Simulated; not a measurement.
# Y2Zn6Ru3, r2SCAN: a self-consistent calculation at fixed positions

Program: an electronic-structure code (development build), plane waves with its own PAW datasets. The cell is a known structure type with other elements put in, at an estimated volume. It was generated, and needn't be a real material.

## Input

Lengths are in Å, energies in eV and positions fractional. Keys for the starting density, mixing and convergence are left out.

```yaml
crystal:
  lattice:
    - [3.734033, 6.467535, 0.0]
    - [-3.734033, 6.467535, 0.0]
    - [0.0, 0.0, 3.96273]
  atoms:
    - { symbol: "Y", position: [0.3333, 0.3334, 0.0] }
    - { symbol: "Y", position: [0.6667, 0.6666, 0.0] }
    - { symbol: Zn, position: [0.7128, 0.2872, 0.5] }
    - { symbol: Zn, position: [0.2872, 0.0, 0.5] }
    - { symbol: Zn, position: [0.0, 0.7128, 0.5] }
    - { symbol: Ru, position: [0.3871, 0.6129, 0.5] }
    - { symbol: Ru, position: [0.6129, 0.0, 0.5] }
    - { symbol: Ru, position: [0.0, 0.3871, 0.5] }
    - { symbol: Zn, position: [0.1916, 0.8084, 0.0] }
    - { symbol: Zn, position: [0.8084, 0.0, 0.0] }
    - { symbol: Zn, position: [0.0, 0.1916, 0.0] }
kpoints:
  mp_grid: { grid: [3, 3, 5], shift: [0.0, 0.0, 0.5] }
magnetization:
  spin_polarized: false
scf:
  occupations: { method: fermi_dirac }
  lower_state_search: "off"
hamiltonian:
  pseudopotentials: { kind: paw }
  xc: r2scan
basis:
  ecutwfc: 500
```

## Result

- Free energy: -45347.0856 eV per cell, -4122.4623 eV per atom (its zero depends on the PAW datasets)
- Energy extrapolated to zero smearing: -45346.9906 eV per cell
- Valence electrons: 142
- k-points at the start of the run: 12
- Spin: not polarised

Electrons near each atom are the smooth valence density's integral over a sphere (radii in Å: Y 1.40, Zn 1.40, Ru 1.40). The spheres may overlap, only waves up to 11 Å⁻¹ are summed, and the values aren't ionic charges.

| Atom | Electrons |
|---|---|
| Y 1 | 8.79 |
| Y 2 | 8.79 |
| Zn 3 | 11.50 |
| Zn 4 | 11.50 |
| Zn 5 | 11.50 |
| Ru 6 | 15.31 |
| Ru 7 | 15.31 |
| Ru 8 | 15.31 |
| Zn 9 | 11.65 |
| Zn 10 | 11.65 |
| Zn 11 | 11.65 |

Long-wave Fourier components of the smooth valence density, as its integral over the cell times exp(-iG·r), in electrons:

| h k l | d, Å | Re | Im |
|---|---|---|---|
| 1 1 0 | 6.468 | 8.28 | 0.00 |
| 1 0 0 | 6.468 | 8.28 | 0.00 |
| 0 1 0 | 6.468 | 8.27 | 0.00 |
| 0 0 1 | 3.963 | -22.3 | 0.00 |
| 2 1 0 | 3.734 | -15.7 | -15.2 |
| 1 2 0 | 3.734 | -15.7 | 15.2 |
| 1 -1 0 | 3.734 | -15.7 | 15.2 |
| 1 0 1 | 3.379 | 10.2 | 0.00 |
| 1 0 -1 | 3.379 | 10.2 | 0.00 |
| 1 1 1 | 3.379 | 10.2 | 0.00 |
| 1 1 -1 | 3.379 | 10.2 | 0.00 |
| 0 1 1 | 3.379 | 10.2 | 0.00 |
| 0 1 -1 | 3.379 | 10.2 | 0.00 |
| 2 2 0 | 3.234 | -3.29 | 0.00 |

This state isn't known to be the ground state.
